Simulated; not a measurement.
# Rh6La8, PBE: a self-consistent calculation at fixed positions

Program: an electronic-structure code (development build), plane waves with its own PAW datasets. The cell matches entry 1541074 of the Crystallography Open Database, at 1.034 times its volume per atom.

## Input

Lengths are in Å, energies in eV and positions fractional. Keys for the starting density, mixing and convergence are left out.

```yaml
crystal:
  lattice:
    - [-4.530964, 4.530964, 4.530964]
    - [4.530964, -4.530964, 4.530964]
    - [4.530964, 4.530964, -4.530964]
  atoms:
    - { symbol: Rh, position: [0.25, 0.625, 0.375] }
    - { symbol: Rh, position: [0.375, 0.25, 0.625] }
    - { symbol: Rh, position: [0.75, 0.875, 0.125] }
    - { symbol: Rh, position: [0.125, 0.75, 0.875] }
    - { symbol: Rh, position: [0.625, 0.375, 0.25] }
    - { symbol: Rh, position: [0.875, 0.125, 0.75] }
    - { symbol: La, position: [0.114, 0.114, 0.114] }
    - { symbol: La, position: [0.886, 0.5, 0.0] }
    - { symbol: La, position: [0.5, 0.0, 0.386] }
    - { symbol: La, position: [0.0, 0.886, 0.5] }
    - { symbol: La, position: [0.386, 0.5, 0.0] }
    - { symbol: La, position: [0.614, 0.614, 0.614] }
    - { symbol: La, position: [0.0, 0.386, 0.5] }
    - { symbol: La, position: [0.5, 0.0, 0.886] }
kpoints:
  mp_grid: { grid: [3, 3, 3], shift: [0.5, 0.5, 0.5] }
magnetization:
  spin_polarized: false
scf:
  occupations: { method: fermi_dirac }
  lower_state_search: "off"
hamiltonian:
  pseudopotentials: { kind: paw }
  xc: pbe
basis:
  ecutwfc: 420
```

## Result

- Free energy: -88427.7083 eV per cell, -6316.2649 eV per atom (its zero depends on the PAW datasets)
- Energy extrapolated to zero smearing: -88427.5721 eV per cell
- Valence electrons: 190
- k-points at the start of the run: 4
- Spin: not polarised

Electrons near each atom are the smooth valence density's integral over a sphere (radii in Å: Rh 1.40, La 1.40). The spheres may overlap, only waves up to 11 Å⁻¹ are summed, and the values aren't ionic charges.

| Atom | Electrons |
|---|---|
| Rh 1 | 16.26 |
| Rh 2 | 16.26 |
| Rh 3 | 16.26 |
| Rh 4 | 16.26 |
| Rh 5 | 16.26 |
| Rh 6 | 16.26 |
| La 7 | 8.29 |
| La 8 | 8.29 |
| La 9 | 8.29 |
| La 10 | 8.29 |
| La 11 | 8.29 |
| La 12 | 8.29 |
| La 13 | 8.29 |
| La 14 | 8.29 |

Long-wave Fourier components of the smooth valence density, as its integral over the cell times exp(-iG·r), in electrons:

| h k l | d, Å | Re | Im |
|---|---|---|---|
| 0 1 1 | 3.700 | 15.7 | 24.7 |
| 0 1 -2 | 3.700 | 15.7 | 24.7 |
| 0 2 -1 | 3.700 | -15.7 | 24.7 |
| 1 0 1 | 3.700 | 15.7 | 24.7 |
| 1 0 -2 | 3.700 | -15.7 | -24.7 |
| 1 1 0 | 3.700 | 15.7 | 24.7 |
| 1 1 -2 | 3.700 | -15.7 | -24.7 |
| 1 -2 0 | 3.700 | 15.7 | 24.7 |
| 1 -2 1 | 3.700 | -15.7 | -24.7 |
| 2 0 -1 | 3.700 | 15.7 | -24.7 |
| 2 -1 0 | 3.700 | -15.7 | 24.7 |
| 2 -1 -1 | 3.700 | -15.7 | 24.7 |
| 0 0 2 | 3.204 | -2.35 | 0.00 |
| 0 2 0 | 3.204 | -2.35 | 0.00 |

This state isn't known to be the ground state.
